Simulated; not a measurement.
# K2HgB2, PBE: a self-consistent calculation at fixed positions

Program: an electronic-structure code (development build), plane waves with its own PAW datasets. The cell is a known structure type with other elements put in, then strained and with its atoms displaced. It was generated, and needn't be a real material.

## Input

Lengths are in Å, energies in eV and positions fractional. Keys for the starting density, mixing and convergence are left out.

```yaml
crystal:
  lattice:
    - [-0.028993, 3.944915, 0.030233]
    - [3.807938, -0.028993, 0.023363]
    - [1.848196, 1.904546, -7.017394]
  atoms:
    - { symbol: K, position: [0.323857, 0.364313, 0.346696] }
    - { symbol: K, position: [0.679292, 0.682661, 0.671739] }
    - { symbol: Hg, position: [0.006341, 0.986334, 0.986843] }
    - { symbol: B, position: [0.108242, 0.159576, 0.714851] }
    - { symbol: B, position: [0.86167, 0.845715, 0.275157] }
kpoints:
  mp_grid: { grid: [5, 5, 3], shift: [0.0, 0.0, 0.0] }
magnetization:
  spin_polarized: false
scf:
  occupations: { method: fermi_dirac }
  lower_state_search: "off"
hamiltonian:
  pseudopotentials: { kind: paw }
  xc: pbe
basis:
  ecutwfc: 420
```

## Result

- Free energy: -17192.7430 eV per cell, -3438.5486 eV per atom (its zero depends on the PAW datasets)
- Energy extrapolated to zero smearing: -17192.6543 eV per cell
- Valence electrons: 44
- k-points at the start of the run: 38
- Spin: not polarised

Electrons near each atom are the smooth valence density's integral over a sphere (radii in Å: K 1.40, Hg 1.40, B 1.15). The spheres may overlap, only waves up to 11 Å⁻¹ are summed, and the values aren't ionic charges.

| Atom | Electrons |
|---|---|
| K 1 | 8.01 |
| K 2 | 8.00 |
| Hg 3 | 19.02 |
| B 4 | 2.75 |
| B 5 | 2.55 |

Long-wave Fourier components of the smooth valence density, as its integral over the cell times exp(-iG·r), in electrons:

| h k l | d, Å | Re | Im |
|---|---|---|---|
| 0 0 1 | 7.043 | 8.90 | 1.95 |
| 1 0 0 | 3.813 | 12.0 | -0.29 |
| 1 0 1 | 3.783 | 10.2 | 1.33 |
| 0 1 0 | 3.687 | 10.0 | 2.13 |
| 0 1 1 | 3.664 | 11.7 | 3.52 |
| 0 0 2 | 3.522 | 5.57 | 2.70 |
| 1 0 -1 | 3.043 | 20.4 | -1.24 |
| 1 0 2 | 2.998 | 19.9 | -0.08 |
| 0 1 -1 | 2.975 | 19.9 | -0.75 |
| 0 1 2 | 2.940 | 19.2 | 0.42 |
| 1 -1 0 | 2.760 | 22.9 | 0.11 |
| 1 1 1 | 2.719 | 22.5 | -0.21 |
| 1 -1 -1 | 2.572 | 5.24 | -3.31 |
| 1 -1 1 | 2.568 | 6.20 | -0.89 |

This state isn't known to be the ground state.
